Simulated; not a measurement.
# KF6RhRb2, PBE with spin-orbit coupling: a self-consistent calculation at fixed positions

Program: an electronic-structure code (development build), plane waves with its own PAW datasets. The cell is strained, with displaced atoms. It was generated, and needn't be a real material.

## Input

Lengths are in Å, energies in eV and positions fractional. Keys for the starting density, mixing and convergence are left out.

```yaml
crystal:
  lattice:
    - [-0.007779, 4.368854, 4.536555]
    - [4.275319, 0.031244, 4.497532]
    - [4.330207, 4.384719, -0.023645]
  atoms:
    - { symbol: K, position: [0.508141, 0.511882, 0.489925] }
    - { symbol: F, position: [0.778039, 0.219679, 0.222401] }
    - { symbol: F, position: [0.218123, 0.788491, 0.199323] }
    - { symbol: F, position: [0.207411, 0.796891, 0.772806] }
    - { symbol: F, position: [0.780026, 0.226945, 0.763853] }
    - { symbol: F, position: [0.231628, 0.242352, 0.777911] }
    - { symbol: F, position: [0.773659, 0.780699, 0.224836] }
    - { symbol: Rh, position: [0.983434, 0.008158, 0.999095] }
    - { symbol: Rb, position: [0.260806, 0.246107, 0.262393] }
    - { symbol: Rb, position: [0.750742, 0.744511, 0.752709] }
kpoints:
  mp_grid: { grid: [4, 4, 4], shift: [0.5, 0.0, 0.5] }
magnetization:
  noncollinear: true
  spin_orbit: true
scf:
  occupations: { method: gaussian, width: 0.2019 }
hamiltonian:
  pseudopotentials: { kind: paw_fr }
  xc: pbe
basis:
  ecutwfc: 420
```

## Result

- Free energy: -19334.7391 eV per cell, -1933.4739 eV per atom (its zero depends on the PAW datasets)
- Energy extrapolated to zero smearing: -19334.7391 eV per cell
- Valence electrons: 86
- k-points at the start of the run: 32
- Spin: spinor wavefunctions, with every site's spin moment under 0.01 μB

Electrons near each atom are the smooth valence density's integral over a sphere (radii in Å: K 1.40, F 0.96, Rh 1.40, Rb 1.40). The spheres may overlap, only waves up to 11 Å⁻¹ are summed, and the values aren't ionic charges.

| Atom | Electrons |
|---|---|
| K 1 | 7.97 |
| F 2 | 6.77 |
| F 3 | 6.74 |
| F 4 | 6.76 |
| F 5 | 6.75 |
| F 6 | 6.66 |
| F 7 | 6.71 |
| Rh 8 | 17.06 |
| Rb 9 | 7.45 |
| Rb 10 | 7.45 |

Long-wave Fourier components of the smooth valence density, as its integral over the cell times exp(-iG·r), in electrons:

| h k l | d, Å | Re | Im |
|---|---|---|---|
| 0 0 1 | 5.113 | 13.4 | 0.02 |
| 1 0 0 | 5.086 | 13.6 | 1.90 |
| 1 1 1 | 5.077 | 13.9 | 1.28 |
| 0 1 0 | 5.027 | 14.0 | -0.63 |
| 1 1 0 | 4.529 | 21.0 | 0.43 |
| 1 0 1 | 4.361 | 21.5 | 1.56 |
| 0 1 1 | 4.306 | 21.4 | -0.21 |
| 2 1 1 | 3.147 | 14.7 | 1.44 |
| 1 0 -1 | 3.143 | 14.9 | -0.91 |
| 0 1 -1 | 3.136 | 15.0 | 0.96 |
| 1 2 1 | 3.099 | 14.8 | 1.73 |
| 1 1 2 | 3.081 | 14.9 | -3.54 |
| 1 -1 0 | 3.047 | 15.1 | 0.31 |
| 1 1 -1 | 2.719 | 4.36 | 1.32 |

This state isn't known to be the ground state.
